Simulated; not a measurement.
# Ni5Ba2B4, PBE: a self-consistent calculation at fixed positions

Program: an electronic-structure code (development build), plane waves with its own PAW datasets. The cell is a known structure type with other elements put in, then strained and with its atoms displaced. It was generated, and needn't be a real material.

## Input

Lengths are in Å, energies in eV and positions fractional. Keys for the starting density, mixing and convergence are left out.

```yaml
crystal:
  lattice:
    - [-5.633167, -0.001431, 0.000155]
    - [2.816421, -0.003005, 5.906318]
    - [2.817877, 5.08386, -0.00328]
  atoms:
    - { symbol: Ni, position: [0.302647, 0.50601, 0.495212] }
    - { symbol: Ni, position: [0.730055, 0.495101, 0.514012] }
    - { symbol: Ni, position: [0.005168, 0.013586, 0.495542] }
    - { symbol: Ni, position: [0.496848, 0.96295, 0.50865] }
    - { symbol: Ni, position: [0.499763, 0.995881, 0.969968] }
    - { symbol: Ba, position: [0.143395, 0.302405, 0.001555] }
    - { symbol: Ba, position: [0.82275, 0.712896, 0.039449] }
    - { symbol: B, position: [0.471252, 0.260213, 0.666335] }
    - { symbol: B, position: [0.774028, 0.248892, 0.280327] }
    - { symbol: B, position: [0.560439, 0.723073, 0.343875] }
    - { symbol: B, position: [0.174377, 0.737711, 0.653539] }
kpoints:
  mp_grid: { grid: [4, 3, 4], shift: [0.5, 0.5, 0.5] }
magnetization:
  spin_polarized: false
scf:
  occupations: { method: fermi_dirac }
  lower_state_search: "off"
hamiltonian:
  pseudopotentials: { kind: paw }
  xc: pbe
basis:
  ecutwfc: 420
```

## Result

- Free energy: -41719.8526 eV per cell, -3792.7139 eV per atom (its zero depends on the PAW datasets)
- Energy extrapolated to zero smearing: -41719.7269 eV per cell
- Valence electrons: 122
- k-points at the start of the run: 24
- Spin: not polarised

Electrons near each atom are the smooth valence density's integral over a sphere (radii in Å: Ni 1.38, Ba 1.40, B 1.15). The spheres may overlap, only waves up to 11 Å⁻¹ are summed, and the values aren't ionic charges.

| Atom | Electrons |
|---|---|
| Ni 1 | 17.90 |
| Ni 2 | 18.03 |
| Ni 3 | 17.60 |
| Ni 4 | 17.51 |
| Ni 5 | 17.61 |
| Ba 6 | 7.46 |
| Ba 7 | 7.51 |
| B 8 | 2.69 |
| B 9 | 2.41 |
| B 10 | 2.81 |
| B 11 | 2.56 |

Long-wave Fourier components of the smooth valence density, as its integral over the cell times exp(-iG·r), in electrons:

| h k l | d, Å | Re | Im |
|---|---|---|---|
| 0 1 0 | 5.906 | 11.3 | 3.14 |
| 0 0 1 | 5.083 | -39.9 | 2.42 |
| 1 0 -1 | 4.550 | -4.68 | 5.74 |
| 1 -1 0 | 4.548 | -3.97 | 4.45 |
| 1 -1 -1 | 4.547 | -18.6 | 4.00 |
| 1 0 0 | 4.546 | -19.4 | 1.21 |
| 0 1 -1 | 3.855 | 12.1 | -5.43 |
| 0 1 1 | 3.850 | 13.5 | -0.05 |
| 1 1 -1 | 3.077 | -27.3 | 7.76 |
| 1 -2 0 | 3.077 | -21.5 | 7.14 |
| 1 -2 -1 | 3.075 | -11.4 | -6.22 |
| 1 1 0 | 3.075 | -11.0 | -6.05 |
| 0 2 0 | 2.953 | 54.8 | 4.28 |
| 1 0 -2 | 2.821 | -16.8 | 2.74 |

This state isn't known to be the ground state.
